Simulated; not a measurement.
# InTlSe2, r2SCAN: a self-consistent calculation at fixed positions

Program: an electronic-structure code (development build), plane waves with its own PAW datasets. The cell is a known structure type with other elements put in, then strained and with its atoms displaced. It was generated, and needn't be a real material.

## Input

Lengths are in Å, energies in eV and positions fractional. Keys for the starting density, mixing and convergence are left out.

```yaml
crystal:
  lattice:
    - [-0.04346, -2.021495, 3.354023]
    - [0.974163, -1.759949, -3.357582]
    - [7.952363, 0.082765, -0.05285]
  atoms:
    - { symbol: In, position: [0.477824, 0.985286, 0.498989] }
    - { symbol: Tl, position: [0.002107, 0.992877, 0.003794] }
    - { symbol: Se, position: [0.75588, 0.526923, 0.695418] }
    - { symbol: Se, position: [0.228329, 0.475087, 0.304658] }
kpoints:
  mp_grid: { grid: [5, 6, 3], shift: [0.0, 0.5, 0.5] }
magnetization:
  spin_polarized: false
scf:
  occupations: { method: cold, width: 0.1361 }
  lower_state_search: "off"
hamiltonian:
  pseudopotentials: { kind: paw }
  xc: r2scan
basis:
  ecutwfc: 500
```

## Result

- Free energy: -28029.0994 eV per cell, -7007.2749 eV per atom (its zero depends on the PAW datasets)
- Energy extrapolated to zero smearing: -28029.0994 eV per cell
- Valence electrons: 58
- k-points at the start of the run: 45
- Spin: not polarised

Electrons near each atom are the smooth valence density's integral over a sphere (radii in Å: In 1.40, Tl 1.40, Se 1.40). The spheres may overlap, only waves up to 11 Å⁻¹ are summed, and the values aren't ionic charges.

| Atom | Electrons |
|---|---|
| In 1 | 11.43 |
| Tl 2 | 11.21 |
| Se 3 | 15.11 |
| Se 4 | 15.13 |

Long-wave Fourier components of the smooth valence density, as the integral over the cell of the density times exp(-iG·r), in electrons:

| h k l | d, Å | Re | Im |
|---|---|---|---|
| 0 0 1 | 7.641 | -10.2 | -0.34 |
| 0 0 2 | 3.820 | -1.87 | -0.29 |
| 1 0 0 | 3.353 | 1.61 | -1.14 |
| 1 -1 0 | 3.352 | 1.29 | -0.72 |
| 0 1 1 | 3.338 | 3.74 | -0.67 |
| 1 -1 -1 | 3.270 | -6.62 | -1.18 |
| 0 1 0 | 3.246 | -7.20 | 1.22 |
| 1 0 1 | 3.222 | -6.75 | -0.20 |
| 1 0 -1 | 2.939 | 33.7 | 2.03 |
| 1 -1 1 | 2.902 | 33.5 | 0.94 |
| 0 1 2 | 2.901 | 32.5 | 0.62 |
| 1 -1 -2 | 2.749 | 11.1 | 0.36 |
| 0 1 -1 | 2.728 | 9.26 | -0.24 |
| 1 0 2 | 2.692 | 10.8 | -0.85 |

This state isn't known to be the ground state.
